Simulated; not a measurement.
# Y2Cl2Mo2O8, r2SCAN: a self-consistent calculation at fixed positions

Program: an electronic-structure code (development build), plane waves with its own PAW datasets. The cell is disordered. It was generated, and needn't be a real material.

## Input

Lengths are in Å, energies in eV and positions fractional. Keys for the starting density, mixing and convergence are left out.

```yaml
crystal:
  lattice:
    - [6.695139, 0.592066, 0.509246]
    - [-0.998123, 5.627369, 0.810071]
    - [0.805864, -0.66612, 6.802992]
  atoms:
    - { symbol: "Y", position: [0.851665, 0.907734, 0.847987] }
    - { symbol: "Y", position: [0.561882, 0.373114, 0.102901] }
    - { symbol: Cl, position: [0.392114, 0.949452, 0.871759] }
    - { symbol: Cl, position: [0.961369, 0.857021, 0.399558] }
    - { symbol: Mo, position: [0.070278, 0.512814, 0.118513] }
    - { symbol: Mo, position: [0.245698, 0.337985, 0.682126] }
    - { symbol: O, position: [0.241414, 0.841607, 0.618211] }
    - { symbol: O, position: [0.129522, 0.00746, 0.108815] }
    - { symbol: O, position: [0.490788, 0.647811, 0.450396] }
    - { symbol: O, position: [0.829329, 0.198255, 0.346908] }
    - { symbol: O, position: [0.405441, 0.986319, 0.370237] }
    - { symbol: O, position: [0.686746, 0.907008, 0.263614] }
    - { symbol: O, position: [0.179833, 0.186765, 0.341743] }
    - { symbol: O, position: [0.584185, 0.141057, 0.562437] }
kpoints:
  mp_grid: { grid: [3, 3, 3], shift: [0.0, 0.5, 0.0] }
magnetization:
  spin_polarized: false
scf:
  occupations: { method: fermi_dirac }
  lower_state_search: "off"
hamiltonian:
  pseudopotentials: { kind: paw }
  xc: r2scan
total_charge: 1
basis:
  ecutwfc: 500
```

## Result

- Free energy: -24339.4543 eV per cell, -1738.5325 eV per atom (its zero depends on the PAW datasets)
- Energy extrapolated to zero smearing: -24339.1672 eV per cell
- Valence electrons: 111
- k-points at the start of the run: 14
- Spin: not polarised

Electrons near each atom are the smooth valence density's integral over a sphere (radii in Å: Y 1.40, Cl 1.28, Mo 1.40, O 0.95). The spheres may overlap, only waves up to 11 Å⁻¹ are summed, and the values aren't ionic charges.

| Atom | Electrons |
|---|---|
| Y 1 | 8.47 |
| Y 2 | 8.43 |
| Cl 3 | 6.06 |
| Cl 4 | 6.02 |
| Mo 5 | 11.88 |
| Mo 6 | 11.78 |
| O 7 | 5.28 |
| O 8 | 5.33 |
| O 9 | 5.24 |
| O 10 | 5.26 |
| O 11 | 5.16 |
| O 12 | 5.25 |
| O 13 | 5.31 |
| O 14 | 5.23 |

Long-wave Fourier components of the smooth valence density, as its integral over the cell times exp(-iG·r), in electrons:

| h k l | d, Å | Re | Im |
|---|---|---|---|
| 0 0 1 | 6.762 | -5.74 | -13.0 |
| 1 0 0 | 6.605 | 1.42 | -14.3 |
| 0 1 0 | 5.752 | 15.3 | -6.21 |
| 1 0 1 | 5.234 | 19.1 | -1.53 |
| 1 -1 0 | 4.524 | 3.36 | 2.66 |
| 0 1 1 | 4.467 | -10.9 | 2.77 |
| 1 0 -1 | 4.341 | 0.90 | 8.40 |
| 0 1 -1 | 4.300 | -7.12 | 0.21 |
| 1 1 0 | 4.173 | -7.31 | 9.33 |
| 1 -1 1 | 3.939 | -1.19 | -1.30 |
| 1 1 1 | 3.806 | -9.00 | 1.12 |
| 1 -1 -1 | 3.603 | -0.23 | -9.72 |
| 0 0 2 | 3.381 | -3.72 | -2.99 |
| 1 1 -1 | 3.341 | 4.35 | 5.68 |

This state isn't known to be the ground state.
